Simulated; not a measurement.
# Ga6Ir2, PBE: a self-consistent calculation at fixed positions

Program: an electronic-structure code (development build), plane waves with its own PAW datasets. The cell is a known structure type with other elements put in, then strained and with its atoms displaced. It was generated, and needn't be a real material.

## Input

Lengths are in Å, energies in eV and positions fractional. Keys for the starting density, mixing and convergence are left out.

```yaml
crystal:
  lattice:
    - [4.53713, 0.000318, -0.000606]
    - [-2.26829, 3.928607, -0.000175]
    - [-0.000922, -0.000839, 6.904354]
  atoms:
    - { symbol: Ga, position: [0.790559, 0.161845, 0.072428] }
    - { symbol: Ga, position: [0.700053, 0.842776, 0.598996] }
    - { symbol: Ga, position: [0.84766, 0.645233, 0.071162] }
    - { symbol: Ga, position: [0.221037, 0.855033, 0.57058] }
    - { symbol: Ga, position: [0.366608, 0.182045, 0.058536] }
    - { symbol: Ga, position: [0.161785, 0.357483, 0.565194] }
    - { symbol: Ir, position: [0.3183, 0.663017, 0.253567] }
    - { symbol: Ir, position: [0.646417, 0.342676, 0.750405] }
kpoints:
  mp_grid: { grid: [5, 5, 3], shift: [0.0, 0.0, 0.5] }
magnetization:
  spin_polarized: false
scf:
  occupations: { method: fermi_dirac }
  lower_state_search: "off"
hamiltonian:
  pseudopotentials: { kind: paw }
  xc: pbe
basis:
  ecutwfc: 420
```

## Result

- Free energy: -46562.8682 eV per cell, -5820.3585 eV per atom (its zero depends on the PAW datasets)
- Energy extrapolated to zero smearing: -46562.8047 eV per cell
- Valence electrons: 112
- k-points at the start of the run: 38
- Spin: not polarised

Electrons near each atom are the smooth valence density's integral over a sphere (radii in Å: Ga 1.40, Ir 1.40). The spheres may overlap, only waves up to 11 Å⁻¹ are summed, and the values aren't ionic charges.

| Atom | Electrons |
|---|---|
| Ga 1 | 13.14 |
| Ga 2 | 12.82 |
| Ga 3 | 13.03 |
| Ga 4 | 12.98 |
| Ga 5 | 13.15 |
| Ga 6 | 12.93 |
| Ir 7 | 16.23 |
| Ir 8 | 16.39 |

Long-wave Fourier components of the smooth valence density, as its integral over the cell times exp(-iG·r), in electrons:

| h k l | d, Å | Re | Im |
|---|---|---|---|
| 0 0 1 | 6.904 | 0.89 | 2.13 |
| 1 0 0 | 3.929 | -6.90 | 0.21 |
| 1 -1 0 | 3.929 | -8.01 | -3.23 |
| 0 1 0 | 3.929 | -4.32 | -1.09 |
| 0 0 2 | 3.452 | 12.7 | -45.1 |
| 1 0 -1 | 3.416 | 9.49 | 20.1 |
| 0 1 -1 | 3.415 | -11.5 | -17.3 |
| 1 -1 -1 | 3.415 | -12.5 | -23.6 |
| 1 -1 1 | 3.415 | 8.97 | -13.6 |
| 1 0 1 | 3.414 | -14.7 | 15.5 |
| 0 1 1 | 3.414 | 9.35 | -13.7 |
| 1 0 -2 | 2.594 | 8.06 | 1.92 |
| 0 1 -2 | 2.594 | 11.1 | 2.50 |
| 1 -1 -2 | 2.594 | 7.80 | 0.06 |

This state isn't known to be the ground state.
